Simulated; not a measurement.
# Si6Zr3Cu4, a composed functional: a self-consistent calculation at fixed positions

Program: an electronic-structure code (development build), plane waves with its own PAW datasets. The cell is strained, with displaced atoms. It was generated, and needn't be a real material.

## Input

Lengths are in Å, energies in eV and positions fractional. Keys for the starting density, mixing and convergence are left out.

```yaml
crystal:
  lattice:
    - [0.017649, 3.777765, 0.003005]
    - [3.755973, 0.017649, 0.09537]
    - [1.526774, 1.886361, -14.097017]
  atoms:
    - { symbol: Si, position: [0.882886, 0.889885, 0.278243] }
    - { symbol: Si, position: [0.135269, 0.139317, 0.716194] }
    - { symbol: Zr, position: [0.971713, 0.991122, 0.005581] }
    - { symbol: Si, position: [0.720553, 0.265456, 0.507239] }
    - { symbol: Si, position: [0.262403, 0.709972, 0.519592] }
    - { symbol: Si, position: [0.454671, 0.449578, 0.097793] }
    - { symbol: Si, position: [0.494258, 0.539531, 0.916407] }
    - { symbol: Cu, position: [0.604275, 0.09201, 0.823123] }
    - { symbol: Cu, position: [0.060487, 0.577437, 0.817214] }
    - { symbol: Cu, position: [0.410554, 0.979068, 0.178304] }
    - { symbol: Cu, position: [0.888527, 0.415194, 0.177013] }
    - { symbol: Zr, position: [0.349939, 0.357033, 0.333306] }
    - { symbol: Zr, position: [0.659131, 0.665953, 0.650736] }
kpoints:
  mp_grid: { grid: [5, 5, 2], shift: [0.5, 0.0, 0.0] }
magnetization:
  spin_polarized: false
scf:
  occupations: { method: fermi_dirac }
  lower_state_search: "off"
hamiltonian:
  pseudopotentials: { kind: paw }
  xc: { exchange: r2scan, correlation: pbesol }
basis:
  ecutwfc: 500
```

## Result

- Free energy: -43001.8855 eV per cell, -3307.8373 eV per atom (its zero depends on the PAW datasets)
- Energy extrapolated to zero smearing: -43001.8444 eV per cell
- Valence electrons: 136
- k-points at the start of the run: 26
- Spin: not polarised

Electrons near each atom are the smooth valence density's integral over a sphere (radii in Å: Si 1.40, Zr 1.40, Cu 1.40). The spheres may overlap, only waves up to 11 Å⁻¹ are summed, and the values aren't ionic charges.

| Atom | Electrons |
|---|---|
| Si 1 | 3.73 |
| Si 2 | 3.66 |
| Zr 3 | 9.95 |
| Si 4 | 3.37 |
| Si 5 | 3.43 |
| Si 6 | 4.25 |
| Si 7 | 3.72 |
| Cu 8 | 19.05 |
| Cu 9 | 19.06 |
| Cu 10 | 19.39 |
| Cu 11 | 19.35 |
| Zr 12 | 9.99 |
| Zr 13 | 10.21 |

Long-wave Fourier components of the smooth valence density, as its integral over the cell times exp(-iG·r), in electrons:

| h k l | d, Å | Re | Im |
|---|---|---|---|
| 0 0 1 | 14.133 | 28.8 | -0.49 |
| 0 0 2 | 7.066 | -40.1 | -3.74 |
| 0 0 3 | 4.711 | -42.6 | 1.79 |
| 1 0 0 | 3.745 | -1.73 | 6.47 |
| 0 1 0 | 3.744 | -1.20 | -6.59 |
| 1 0 1 | 3.744 | -0.72 | 6.48 |
| 0 1 1 | 3.695 | -2.71 | -6.21 |
| 0 1 -1 | 3.548 | 22.0 | -1.56 |
| 0 0 4 | 3.533 | -12.7 | -3.67 |
| 1 0 -1 | 3.508 | 17.6 | -0.59 |
| 1 0 2 | 3.505 | 12.3 | 0.85 |
| 0 1 2 | 3.427 | 11.4 | 3.17 |
| 0 1 -2 | 3.202 | 0.73 | 6.93 |
| 1 0 -2 | 3.143 | -1.72 | -2.36 |

This state isn't known to be the ground state.
